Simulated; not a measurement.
# Li4Sn2Cu, a composed functional +U: a self-consistent calculation at fixed positions

Program: an electronic-structure code (development build), plane waves with its own PAW datasets. The cell is a crystal's, with a point defect. It was generated, and needn't be a real material.

## Input

Lengths are in Å, energies in eV and positions fractional. Keys for the starting density, mixing and convergence are left out.

```yaml
crystal:
  lattice:
    - [-3.092453, 6.193321, 3.096697]
    - [3.095261, 0.002398, 3.094709]
    - [3.097059, 3.098663, 0.000601]
  atoms:
    - { symbol: Li, position: [0.232925, 0.785772, 0.549602] }
    - { symbol: Li, position: [0.760726, 0.270174, 0.47618] }
    - { symbol: Sn, position: [0.033154, 0.008693, 0.031259] }
    - { symbol: Sn, position: [0.485588, 0.509654, 0.050378] }
    - { symbol: Cu, position: [0.37045, 0.111336, 0.772753] }
    - { symbol: Li, position: [0.124447, 0.414836, 0.237303] }
    - { symbol: Li, position: [0.617069, 0.855753, 0.24446] }
kpoints:
  mp_grid: { grid: [3, 5, 5], shift: [0.5, 0.0, 0.5] }
magnetization:
  spin_polarized: false
scf:
  occupations: { method: fermi_dirac, width: 0.0334 }
  lower_state_search: "off"
hamiltonian:
  pseudopotentials: { kind: paw }
  xc: { exchange: r2scan, correlation: pbe }
  hubbard:
    projectors: all-electron-ortho-atomic
    sites: [{ species: Cu, l: d, u_eff: 5.99 }]
basis:
  ecutwfc: 500
```

## Result

- Free energy: -19528.0506 eV per cell, -2789.7215 eV per atom (its zero depends on the PAW datasets)
- Energy extrapolated to zero smearing: -19528.0467 eV per cell
- Valence electrons: 59
- k-points at the start of the run: 38
- Spin: not polarised

Electrons near each atom are the smooth valence density's integral over a sphere (radii in Å: Li 1.40, Sn 1.40, Cu 1.40). The spheres may overlap, only waves up to 11 Å⁻¹ are summed, and the values aren't ionic charges.

| Atom | Electrons |
|---|---|
| Li 1 | 2.84 |
| Li 2 | 2.53 |
| Sn 3 | 12.37 |
| Sn 4 | 12.39 |
| Cu 5 | 18.80 |
| Li 6 | 3.14 |
| Li 7 | 2.88 |

Eigenvalues of the Hubbard occupation matrices (for one spin):

- Cu 5 3d: 0.98 0.98 0.98 0.99 0.99

Long-wave Fourier components of the smooth valence density, as its integral over the cell times exp(-iG·r), in electrons:

| h k l | d, Å | Re | Im |
|---|---|---|---|
| 1 0 0 | 7.149 | -12.2 | -16.9 |
| 1 0 1 | 3.735 | 9.94 | -14.1 |
| 0 1 1 | 3.735 | 11.5 | 12.6 |
| 0 1 0 | 3.732 | 11.8 | -9.60 |
| 1 1 1 | 3.576 | 13.0 | -17.6 |
| 0 0 1 | 3.575 | 16.7 | 7.04 |
| 2 0 0 | 3.574 | 13.1 | 9.36 |
| 1 -1 0 | 3.573 | 13.3 | -12.5 |
| 2 0 1 | 3.097 | 0.32 | -5.29 |
| 1 -1 -1 | 3.095 | 0.61 | 3.72 |
| 1 1 0 | 3.095 | 1.65 | -4.08 |
| 2 1 1 | 2.842 | -10.6 | 6.21 |
| 1 0 -1 | 2.841 | -12.0 | 4.87 |
| 2 -1 0 | 2.840 | -11.2 | 5.92 |

This state isn't known to be the ground state.
